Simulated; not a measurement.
# H2Ba2As2Pd, BLYP: a self-consistent calculation at fixed positions

Program: an electronic-structure code (development build), plane waves with its own PAW datasets. The cell is a known structure type with other elements put in, at an estimated volume. It was generated, and needn't be a real material.

## Input

Lengths are in Å, energies in eV and positions fractional. Keys for the starting density, mixing and convergence are left out.

```yaml
crystal:
  lattice:
    - [0.0, 4.321731, 0.0]
    - [4.321731, 0.0, 0.0]
    - [2.160865, 2.160865, -7.331586]
  atoms:
    - { symbol: H, position: [0.75, 0.25, 0.5] }
    - { symbol: H, position: [0.25, 0.75, 0.5] }
    - { symbol: Ba, position: [0.3652, 0.3652, 0.2696] }
    - { symbol: Ba, position: [0.6348, 0.6348, 0.7304] }
    - { symbol: As, position: [0.5, 0.0, 0.0] }
    - { symbol: As, position: [0.0, 0.5, 0.0] }
    - { symbol: Pd, position: [0.0, 0.0, 0.0] }
kpoints:
  mp_grid: { grid: [4, 4, 3], shift: [0.0, 0.0, 0.0] }
magnetization:
  spin_polarized: false
scf:
  occupations: { method: gaussian, width: 0.2901 }
  lower_state_search: "off"
hamiltonian:
  pseudopotentials: { kind: paw }
  xc: blyp
basis:
  ecutwfc: 420
```

## Result

- Free energy: -28686.9644 eV per cell, -4098.1378 eV per atom (its zero depends on the PAW datasets)
- Energy extrapolated to zero smearing: -28686.9011 eV per cell
- Valence electrons: 70
- k-points at the start of the run: 17
- Spin: not polarised

Electrons near each atom are the smooth valence density's integral over a sphere (radii in Å: H 0.66, Ba 1.40, As 1.40, Pd 1.40). The spheres may overlap, only waves up to 11 Å⁻¹ are summed, and the values aren't ionic charges.

| Atom | Electrons |
|---|---|
| H 1 | 0.64 |
| H 2 | 0.64 |
| Ba 3 | 7.52 |
| Ba 4 | 7.52 |
| As 5 | 14.96 |
| As 6 | 14.96 |
| Pd 7 | 18.34 |

Long-wave Fourier components of the smooth valence density, as its integral over the cell times exp(-iG·r), in electrons:

| h k l | d, Å | Re | Im |
|---|---|---|---|
| 0 0 1 | 7.332 | 40.3 | 0.00 |
| 0 1 0 | 4.145 | 6.80 | 0.00 |
| 0 1 1 | 4.145 | 6.80 | 0.00 |
| 1 0 0 | 4.145 | 6.80 | 0.00 |
| 1 0 1 | 4.145 | 6.80 | 0.00 |
| 0 0 2 | 3.666 | 28.6 | 0.00 |
| 0 1 2 | 3.238 | 18.8 | 0.00 |
| 0 1 -1 | 3.238 | 18.8 | 0.00 |
| 1 0 2 | 3.238 | 18.8 | 0.00 |
| 1 0 -1 | 3.238 | 18.8 | 0.00 |
| 1 -1 0 | 3.056 | -3.29 | 0.00 |
| 1 1 1 | 3.056 | -3.29 | 0.00 |
| 1 1 0 | 2.821 | -7.52 | 0.00 |
| 1 1 2 | 2.821 | -7.52 | 0.00 |

This state isn't known to be the ground state.
